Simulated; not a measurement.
# Cu2Al2O4, PBE +U: a self-consistent calculation at fixed positions

Program: an electronic-structure code (development build), plane waves with its own PAW datasets. The cell matches entry 1531583 of the Crystallography Open Database, at 0.981 times its volume per atom.

## Input

Lengths are in Å, energies in eV and positions fractional. Keys for the starting density, mixing and convergence are left out.

```yaml
crystal:
  lattice:
    - [2.80063196, 0.0, 0.0]
    - [-1.40031598, 2.42542278, 0.0]
    - [0.0, 0.0, 11.19924933]
  atoms:
    - { symbol: Cu, position: [0.3333, 0.6667, 0.25] }
    - { symbol: Cu, position: [0.6666, 0.3333, 0.75] }
    - { symbol: Al, position: [0.0, 0.0, 0.0] }
    - { symbol: Al, position: [0.0, 0.0, 0.5] }
    - { symbol: O, position: [0.3333, 0.6667, 0.0843] }
    - { symbol: O, position: [0.6666, 0.3333, 0.5843] }
    - { symbol: O, position: [0.3333, 0.6667, 0.4157] }
    - { symbol: O, position: [0.6667, 0.3334, 0.9157] }
kpoints:
  mp_grid: { grid: [7, 7, 2], shift: [0.0, 0.0, 0.0] }
magnetization:
  spin_polarized: true
scf:
  occupations: { method: fermi_dirac }
hamiltonian:
  pseudopotentials: { kind: paw }
  xc: pbe
  hubbard:
    projectors: all-electron-ortho-atomic
    sites: [{ species: Cu, l: d, u_eff: 3.3 }]
basis:
  ecutwfc: 420
```

## Result

- Free energy: -16600.4393 eV per cell, -2075.0549 eV per atom (its zero depends on the PAW datasets)
- Energy extrapolated to zero smearing: -16600.4393 eV per cell
- Valence electrons: 68
- k-points at the start of the run: 50
- Spin: collinear, with every site's spin moment under 0.01 μB

Electrons near each atom are the smooth valence density's integral over a sphere (radii in Å: Cu 1.40, Al 1.40, O 0.95). The spheres may overlap, only waves up to 11 Å⁻¹ are summed, and the values aren't ionic charges.

| Atom | Electrons |
|---|---|
| Cu 1 | 19.00 |
| Cu 2 | 19.00 |
| Al 3 | 4.41 |
| Al 4 | 4.41 |
| O 5 | 5.90 |
| O 6 | 5.90 |
| O 7 | 5.90 |
| O 8 | 5.90 |

Long-wave Fourier components of the smooth valence density, as its integral over the cell times exp(-iG·r), in electrons:

| h k l | d, Å | Re | Im |
|---|---|---|---|
| 0 0 2 | 5.600 | -20.3 | 0.00 |
| 0 0 4 | 2.800 | 20.1 | 0.00 |
| 0 1 0 | 2.425 | -20.4 | 0.00 |
| 1 0 0 | 2.425 | -20.5 | -0.01 |
| 1 -1 0 | 2.425 | -20.5 | -0.01 |
| 0 1 1 | 2.370 | 28.8 | 0.00 |
| 0 1 -1 | 2.370 | -28.8 | 0.00 |
| 1 0 1 | 2.370 | -28.8 | -0.01 |
| 1 0 -1 | 2.370 | 28.8 | 0.01 |
| 1 -1 1 | 2.370 | 28.8 | 0.01 |
| 1 -1 -1 | 2.370 | -28.8 | -0.01 |
| 0 1 2 | 2.226 | 8.90 | 0.00 |
| 0 1 -2 | 2.226 | 8.90 | 0.00 |
| 1 0 2 | 2.226 | 8.91 | 0.00 |

This state isn't known to be the ground state.
